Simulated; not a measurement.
# Be6Ge2N2, a composed functional: a self-consistent calculation at fixed positions

Program: an electronic-structure code (development build), plane waves with its own PAW datasets. The cell is a known structure type with other elements put in, at an estimated volume. It was generated, and needn't be a real material.

## Input

Lengths are in Å, energies in eV and positions fractional. Keys for the starting density, mixing and convergence are left out.

```yaml
crystal:
  lattice:
    - [5.015683, 0.0, 0.0]
    - [0.0, 5.015683, 0.0]
    - [0.0, 0.0, 3.743799]
  atoms:
    - { symbol: Be, position: [0.2041, 0.7041, 0.0655] }
    - { symbol: Be, position: [0.7041, 0.7959, 0.9345] }
    - { symbol: Be, position: [0.7959, 0.2959, 0.0655] }
    - { symbol: Be, position: [0.2959, 0.2041, 0.9345] }
    - { symbol: Ge, position: [0.0, 0.5, 0.548] }
    - { symbol: Ge, position: [0.5, 0.0, 0.452] }
    - { symbol: Be, position: [0.0, 0.0, 0.5] }
    - { symbol: Be, position: [0.5, 0.5, 0.5] }
    - { symbol: "N", position: [0.0, 0.0, 0.0] }
    - { symbol: "N", position: [0.5, 0.5, 0.0] }
kpoints:
  mp_grid: { grid: [4, 4, 5], shift: [0.0, 0.0, 0.0] }
magnetization:
  spin_polarized: false
scf:
  occupations: { method: fermi_dirac }
  lower_state_search: "off"
hamiltonian:
  pseudopotentials: { kind: paw }
  xc: { exchange: rpw86, correlation: pbe }
basis:
  ecutwfc: 420
```

## Result

- Free energy: -9997.1278 eV per cell, -999.7128 eV per atom (its zero depends on the PAW datasets)
- Energy extrapolated to zero smearing: -9997.0661 eV per cell
- Valence electrons: 50
- k-points at the start of the run: 18
- Spin: not polarised

Electrons near each atom are the smooth valence density's integral over a sphere (radii in Å: Be 1.31, Ge 1.40, N 1.02). The spheres may overlap, only waves up to 11 Å⁻¹ are summed, and the values aren't ionic charges.

| Atom | Electrons |
|---|---|
| Be 1 | 2.53 |
| Be 2 | 2.53 |
| Be 3 | 2.53 |
| Be 4 | 2.53 |
| Ge 5 | 13.32 |
| Ge 6 | 13.32 |
| Be 7 | 2.35 |
| Be 8 | 2.35 |
| N 9 | 5.06 |
| N 10 | 5.06 |

Long-wave Fourier components of the smooth valence density, as its integral over the cell times exp(-iG·r), in electrons:

| h k l | d, Å | Re | Im |
|---|---|---|---|
| 0 0 1 | 3.744 | -11.4 | 0.00 |
| 1 1 0 | 3.547 | -12.3 | 0.00 |
| 1 -1 0 | 3.547 | -12.3 | 0.00 |
| 0 1 1 | 3.000 | 0.00 | -5.47 |
| 0 1 -1 | 3.000 | 0.00 | 5.47 |
| 1 0 1 | 3.000 | 0.00 | 5.47 |
| 1 0 -1 | 3.000 | 0.00 | -5.47 |
| 1 1 1 | 2.575 | 22.1 | -0.63 |
| 1 1 -1 | 2.575 | 22.1 | 0.63 |
| 1 -1 1 | 2.575 | 22.1 | 0.63 |
| 1 -1 -1 | 2.575 | 22.1 | -0.63 |
| 0 2 0 | 2.508 | 22.9 | 0.00 |
| 2 0 0 | 2.508 | 22.9 | 0.00 |
| 1 2 0 | 2.243 | -0.45 | 0.00 |

This state isn't known to be the ground state.
